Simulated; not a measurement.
# Nd2Co2RhP, PBE: a self-consistent calculation at fixed positions

Program: an electronic-structure code (development build), plane waves with its own PAW datasets. The cell is a known structure type with other elements put in, then strained and with its atoms displaced. It was generated, and needn't be a real material.

## Input

Lengths are in Å, energies in eV and positions fractional. Keys for the starting density, mixing and convergence are left out.

```yaml
crystal:
  lattice:
    - [-1.962459, 3.111623, 4.374972]
    - [4.048061, 0.016012, 0.046528]
    - [1.986235, 3.128448, -4.375537]
  atoms:
    - { symbol: Nd, position: [0.21359, 0.68607, 0.793352] }
    - { symbol: Nd, position: [0.839565, 0.298356, 0.202947] }
    - { symbol: Co, position: [0.307361, 0.043094, 0.277121] }
    - { symbol: Co, position: [0.724559, 0.032609, 0.706008] }
    - { symbol: Rh, position: [0.515419, 0.532397, 0.518462] }
    - { symbol: P, position: [0.011749, 0.949208, 0.011316] }
kpoints:
  mp_grid: { grid: [4, 5, 4], shift: [0.0, 0.5, 0.0] }
magnetization:
  spin_polarized: false
scf:
  occupations: { method: fermi_dirac }
  lower_state_search: "off"
hamiltonian:
  pseudopotentials: { kind: paw }
  xc: pbe
basis:
  ecutwfc: 420
```

## Result

- Free energy: -32070.3762 eV per cell, -5345.0627 eV per atom (its zero depends on the PAW datasets)
- Energy extrapolated to zero smearing: -32069.7870 eV per cell
- Valence electrons: 84
- k-points at the start of the run: 42
- Spin: not polarised

Electrons near each atom are the smooth valence density's integral over a sphere (radii in Å: Nd 1.40, Co 1.39, Rh 1.40, P 1.39). The spheres may overlap, only waves up to 11 Å⁻¹ are summed, and the values aren't ionic charges.

| Atom | Electrons |
|---|---|
| Nd 1 | 11.61 |
| Nd 2 | 11.68 |
| Co 3 | 17.46 |
| Co 4 | 17.41 |
| Rh 5 | 16.29 |
| P 6 | 6.80 |

Long-wave Fourier components of the smooth valence density, as its integral over the cell times exp(-iG·r), in electrons:

| h k l | d, Å | Re | Im |
|---|---|---|---|
| 0 0 1 | 5.090 | -11.5 | 1.10 |
| 1 0 0 | 5.088 | -10.6 | 0.56 |
| 1 0 -1 | 4.398 | 31.4 | -1.58 |
| 0 1 0 | 3.709 | 11.5 | -3.47 |
| 1 -1 -1 | 3.645 | 12.8 | -0.06 |
| 0 1 1 | 3.408 | -8.28 | -2.80 |
| 1 -1 0 | 3.384 | -6.80 | 2.74 |
| 1 0 1 | 3.120 | 3.45 | -3.68 |
| 1 1 0 | 2.719 | 12.6 | -1.25 |
| 0 1 -1 | 2.707 | 15.8 | 1.34 |
| 1 -1 -2 | 2.669 | 14.1 | 0.55 |
| 2 -1 -1 | 2.657 | 12.3 | -2.41 |
| 1 0 -2 | 2.654 | -21.1 | 1.44 |
| 2 0 -1 | 2.653 | -23.7 | 5.61 |

This state isn't known to be the ground state.
